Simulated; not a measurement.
# Pr2Ge4Ti4, r2SCAN: a self-consistent calculation at fixed positions

Program: an electronic-structure code (development build), plane waves with its own PAW datasets. The cell is a known structure type with other elements put in, at an estimated volume. It was generated, and needn't be a real material.

## Input

Lengths are in Å, energies in eV and positions fractional. Keys for the starting density, mixing and convergence are left out.

```yaml
crystal:
  lattice:
    - [2.12318367, 6.36955102, -5.2939664]
    - [4.24636735, 0.0, 0.0]
    - [-2.12318367, 2.12318367, 5.2939664]
  atoms:
    - { symbol: Pr, position: [0.0, 0.0, 0.0], spin: 2.0 }
    - { symbol: Pr, position: [0.5, 0.0, 0.5], spin: 2.0 }
    - { symbol: Ge, position: [0.3176, 0.3648, 0.0472], spin: 0.0 }
    - { symbol: Ge, position: [0.8176, 0.3648, 0.5472], spin: 0.0 }
    - { symbol: Ge, position: [0.1824, 0.6352, 0.4528], spin: 0.0 }
    - { symbol: Ge, position: [0.6824, 0.6352, 0.9528], spin: 0.0 }
    - { symbol: Ti, position: [0.125, 0.25, 0.625], spin: 1.0 }
    - { symbol: Ti, position: [0.625, 0.25, 0.125], spin: 1.0 }
    - { symbol: Ti, position: [0.375, 0.75, 0.875], spin: 1.0 }
    - { symbol: Ti, position: [0.875, 0.75, 0.375], spin: 1.0 }
kpoints:
  mp_grid: { grid: [3, 5, 4], shift: [0.5, 0.5, 0.0] }
magnetization:
  spin_polarized: true
scf:
  occupations: { method: cold, width: 0.224 }
hamiltonian:
  pseudopotentials: { kind: paw }
  xc: r2scan
basis:
  ecutwfc: 500
```

## Result

- Free energy: -41131.8230 eV per cell, -4113.1823 eV per atom (its zero depends on the PAW datasets)
- Energy extrapolated to zero smearing: -41131.8165 eV per cell
- Valence electrons: 130
- k-points at the start of the run: 31
- Spin: collinear
- Total spin moment of the cell: about 6.5 μB

Electrons near each atom are the smooth valence density's integral over a sphere (radii in Å: Pr 1.40, Ge 1.40, Ti 1.40). The spheres may overlap, only waves up to 11 Å⁻¹ are summed, and the values aren't ionic charges. The spin moments are the program's own, from other spheres that don't overlap.

| Atom | Electrons | Spin moment, μB |
|---|---|---|
| Pr 1 | 10.35 | 2.27 |
| Pr 2 | 10.35 | 2.27 |
| Ge 3 | 13.48 | -0.04 |
| Ge 4 | 13.48 | -0.04 |
| Ge 5 | 13.48 | -0.04 |
| Ge 6 | 13.48 | -0.04 |
| Ti 7 | 11.17 | 0.28 |
| Ti 8 | 11.17 | 0.28 |
| Ti 9 | 11.17 | 0.28 |
| Ti 10 | 11.17 | 0.28 |

Long-wave Fourier components of the smooth valence density, as its integral over the cell times exp(-iG·r), in electrons:

| h k l | d, Å | Re | Im |
|---|---|---|---|
| 1 0 -1 | 5.294 | -27.3 | 0.00 |
| 1 1 -1 | 3.941 | -14.0 | 0.00 |
| 0 1 0 | 3.941 | -14.1 | 0.00 |
| 2 0 0 | 3.941 | -14.1 | 0.00 |
| 1 0 1 | 3.941 | -14.0 | 0.00 |
| 1 -1 1 | 3.003 | 21.1 | 0.00 |
| 2 1 0 | 3.003 | 21.1 | 0.00 |
| 1 -1 -1 | 2.714 | 40.1 | 0.00 |
| 2 1 -2 | 2.714 | 40.1 | 0.00 |
| 3 0 -1 | 2.714 | 40.1 | 0.00 |
| 0 0 2 | 2.714 | 40.1 | 0.00 |
| 2 0 -2 | 2.647 | 0.43 | 0.00 |
| 2 -1 0 | 2.612 | 30.1 | 0.00 |
| 3 1 -1 | 2.612 | 30.2 | 0.00 |

This state isn't known to be the ground state. An open f shell has many self-consistent states, and a run often ends in a higher one.
